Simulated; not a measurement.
# HoAu3, a composed functional: a self-consistent calculation at fixed positions

Program: an electronic-structure code (development build), plane waves with its own PAW datasets. The cell is a known structure type with other elements put in, at an estimated volume. It was generated, and needn't be a real material.

## Input

Lengths are in Å, energies in eV and positions fractional. Keys for the starting density, mixing and convergence are left out.

```yaml
crystal:
  lattice:
    - [4.25992573, 0.0, 0.0]
    - [0.0, 4.25992573, 0.0]
    - [0.0, 0.0, 4.25992573]
  atoms:
    - { symbol: Ho, position: [0.0, 0.0, 0.0], spin: 4.0 }
    - { symbol: Au, position: [0.0, 0.5, 0.5] }
    - { symbol: Au, position: [0.5, 0.0, 0.5] }
    - { symbol: Au, position: [0.5, 0.5, 0.0] }
kpoints:
  mp_grid: { grid: [3, 3, 3], shift: [0, 0, 0] }
magnetization:
  spin_polarized: true
scf:
  occupations: { method: fermi_dirac }
hamiltonian:
  pseudopotentials: { kind: paw }
  xc:
    exchange: pbe
    correlation: pbe
    exx: [{ coeff: 0.29, omega: 0.466 }, { coeff: 0.041 }]
basis:
  ecutwfc: 420
```

## Result

The hybrid ran on the mesh above. Its free energy and density were then corrected to a 4×4×4 mesh, by adding the change that a PBE run showed between the two meshes.

- Free energy: -50778.3749 eV per cell, -12694.5937 eV per atom (its zero depends on the PAW datasets)
- Valence electrons: 78
- Spin: collinear
- Total spin moment of the cell: about 3.8 μB

Electrons near each atom are the smooth valence density's integral over a sphere (radii in Å: Ho 1.40, Au 1.40). The spheres may overlap, only waves up to 11 Å⁻¹ are summed, and the values aren't ionic charges. The spin moments are the program's own, from other spheres that don't overlap.

| Atom | Electrons | Spin moment, μB |
|---|---|---|
| Ho 1 | 18.76 | 4.03 |
| Au 2 | 17.92 | -0.01 |
| Au 3 | 17.92 | -0.01 |
| Au 4 | 17.92 | -0.01 |

Long-wave Fourier components of the smooth valence density, as its integral over the cell times exp(-iG·r), in electrons:

| h k l | d, Å | Re | Im |
|---|---|---|---|
| 0 0 1 | 4.260 | 1.37 | 0.00 |
| 0 1 0 | 4.260 | 1.37 | 0.00 |
| 1 0 0 | 4.260 | 1.37 | 0.00 |
| 0 1 1 | 3.012 | 1.63 | 0.00 |
| 0 1 -1 | 3.012 | 1.63 | 0.00 |
| 1 0 1 | 3.012 | 1.63 | 0.00 |
| 1 0 -1 | 3.012 | 1.63 | 0.00 |
| 1 1 0 | 3.012 | 1.63 | 0.00 |
| 1 -1 0 | 3.012 | 1.63 | 0.00 |
| 1 1 1 | 2.459 | 40.0 | 0.00 |
| 1 1 -1 | 2.459 | 40.0 | 0.00 |
| 1 -1 1 | 2.459 | 40.0 | 0.00 |
| 1 -1 -1 | 2.459 | 40.0 | 0.00 |
| 0 0 2 | 2.130 | 33.4 | 0.00 |

This state isn't known to be the ground state. An open f shell has many self-consistent states, and a run often ends in a higher one.
